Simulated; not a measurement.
# O4Ag4Rb4, a composed functional: a self-consistent calculation at fixed positions

Program: an electronic-structure code (development build), plane waves with its own PAW datasets. The cell is strained, with displaced atoms. It was generated, and needn't be a real material.

## Input

Lengths are in Å, energies in eV and positions fractional. Keys for the starting density, mixing and convergence are left out.

```yaml
crystal:
  lattice:
    - [-0.073986, 0.074062, 5.859164]
    - [5.13899, -5.146244, 2.800679]
    - [5.082224, 5.015492, -2.929516]
  atoms:
    - { symbol: O, position: [0.245162, 0.77245, 0.802217] }
    - { symbol: O, position: [0.969053, 0.795119, 0.238499] }
    - { symbol: O, position: [0.261202, 0.198032, 0.225772] }
    - { symbol: O, position: [0.557484, 0.207603, 0.788124] }
    - { symbol: Ag, position: [0.092224, 0.487349, 0.201378] }
    - { symbol: Ag, position: [0.376463, 0.234554, 0.49423] }
    - { symbol: Ag, position: [0.395951, 0.513208, 0.774775] }
    - { symbol: Ag, position: [0.089987, 0.80539, 0.486533] }
    - { symbol: Rb, position: [0.764752, 0.185651, 0.20741] }
    - { symbol: Rb, position: [0.06996, 0.192138, 0.831926] }
    - { symbol: Rb, position: [0.722734, 0.818271, 0.802252] }
    - { symbol: Rb, position: [0.4584, 0.802191, 0.174788] }
kpoints:
  mp_grid: { grid: [4, 3, 3], shift: [0.5, 0.0, 0.0] }
magnetization:
  spin_polarized: false
scf:
  occupations: { method: fermi_dirac }
  lower_state_search: "off"
hamiltonian:
  pseudopotentials: { kind: paw }
  xc: { exchange: r2scan, correlation: pbe }
basis:
  ecutwfc: 500
```

## Result

- Free energy: -45796.8297 eV per cell, -3816.4025 eV per atom (its zero depends on the PAW datasets)
- Energy extrapolated to zero smearing: -45796.8297 eV per cell
- Valence electrons: 136
- k-points at the start of the run: 18
- Spin: not polarised

Electrons near each atom are the smooth valence density's integral over a sphere (radii in Å: O 0.95, Ag 1.40, Rb 1.40). The spheres may overlap, only waves up to 11 Å⁻¹ are summed, and the values aren't ionic charges.

| Atom | Electrons |
|---|---|
| O 1 | 5.64 |
| O 2 | 5.73 |
| O 3 | 5.66 |
| O 4 | 5.57 |
| Ag 5 | 18.03 |
| Ag 6 | 18.32 |
| Ag 7 | 18.25 |
| Ag 8 | 18.54 |
| Rb 9 | 7.49 |
| Rb 10 | 7.49 |
| Rb 11 | 7.48 |
| Rb 12 | 7.50 |

Long-wave Fourier components of the smooth valence density, as the integral over the cell of the density times exp(-iG·r), in electrons:

| h k l | d, Å | Re | Im |
|---|---|---|---|
| 0 1 0 | 7.322 | -9.97 | -0.70 |
| 0 0 1 | 7.140 | -10.7 | -2.11 |
| 1 0 0 | 5.138 | 1.90 | -38.8 |
| 1 0 -1 | 5.136 | -1.18 | 43.0 |
| 0 1 -1 | 5.115 | -7.54 | 3.02 |
| 0 1 1 | 5.108 | -12.2 | -1.03 |
| 1 1 -1 | 5.029 | -1.67 | -45.6 |
| 1 1 0 | 5.027 | 0.02 | 36.8 |
| 1 -1 0 | 3.688 | 4.79 | -4.77 |
| 1 -1 -1 | 3.686 | -4.44 | 11.6 |
| 0 2 0 | 3.661 | -29.4 | 4.66 |
| 1 0 1 | 3.602 | -0.89 | -11.7 |
| 1 0 -2 | 3.600 | 1.64 | 1.37 |
| 0 0 2 | 3.570 | -29.2 | 3.54 |

This state isn't known to be the ground state.
